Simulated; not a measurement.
# Ca2Bi2Te2, PBE with spin-orbit coupling: a self-consistent calculation at fixed positions

Program: an electronic-structure code (development build), plane waves with its own PAW datasets. The cell is a known structure type with other elements put in, at an estimated volume. It was generated, and needn't be a real material.

## Input

Lengths are in Å, energies in eV and positions fractional. Keys for the starting density, mixing and convergence are left out.

```yaml
crystal:
  lattice:
    - [0.0, 5.863856, 0.0]
    - [3.991457, 0.0, 0.0]
    - [1.995729, 2.931928, -7.146194]
  atoms:
    - { symbol: Ca, position: [0.11847, 0.61847, 0.76306] }
    - { symbol: Ca, position: [0.88153, 0.38153, 0.23694] }
    - { symbol: Bi, position: [0.25672, 0.0, 0.0] }
    - { symbol: Bi, position: [0.74328, 0.0, 0.0] }
    - { symbol: Te, position: [0.29073, 0.29073, 0.41854] }
    - { symbol: Te, position: [0.70927, 0.70927, 0.58146] }
kpoints:
  mp_grid: { grid: [4, 5, 3], shift: [0.0, 0.5, 0.0] }
magnetization:
  noncollinear: true
  spin_orbit: true
scf:
  occupations: { method: fermi_dirac, width: 0.1355 }
hamiltonian:
  pseudopotentials: { kind: paw_fr }
  xc: pbe
basis:
  ecutwfc: 420
```

## Result

- Free energy: -42477.9667 eV per cell, -7079.6611 eV per atom (its zero depends on the PAW datasets)
- Energy extrapolated to zero smearing: -42477.8267 eV per cell
- Valence electrons: 82
- k-points at the start of the run: 31
- Spin: spinor wavefunctions, with every site's spin moment under 0.01 μB

Electrons near each atom are the smooth valence density's integral over a sphere (radii in Å: Ca 1.40, Bi 1.40, Te 1.40). The spheres may overlap, only waves up to 11 Å⁻¹ are summed, and the values aren't ionic charges.

| Atom | Electrons |
|---|---|
| Ca 1 | 8.63 |
| Ca 2 | 8.63 |
| Bi 3 | 13.06 |
| Bi 4 | 13.06 |
| Te 5 | 14.07 |
| Te 6 | 14.07 |

Long-wave Fourier components of the smooth valence density, as its integral over the cell times exp(-iG·r), in electrons:

| h k l | d, Å | Re | Im |
|---|---|---|---|
| 0 0 1 | 7.146 | 2.67 | 0.00 |
| 1 0 0 | 5.425 | 4.03 | 0.00 |
| 1 0 1 | 5.425 | 4.03 | 0.00 |
| 0 1 0 | 3.844 | 4.13 | 0.00 |
| 0 1 1 | 3.844 | 4.13 | 0.00 |
| 1 0 2 | 3.698 | 6.51 | 0.00 |
| 1 0 -1 | 3.698 | 6.51 | 0.00 |
| 0 0 2 | 3.573 | 17.3 | 0.00 |
| 1 -1 0 | 3.300 | 7.55 | 0.00 |
| 1 1 1 | 3.300 | 7.55 | 0.00 |
| 0 1 2 | 3.060 | 36.3 | 0.00 |
| 0 1 -1 | 3.060 | 36.3 | 0.00 |
| 1 -1 1 | 2.996 | -17.9 | 0.00 |
| 1 1 0 | 2.996 | -17.9 | 0.00 |

This state isn't known to be the ground state.
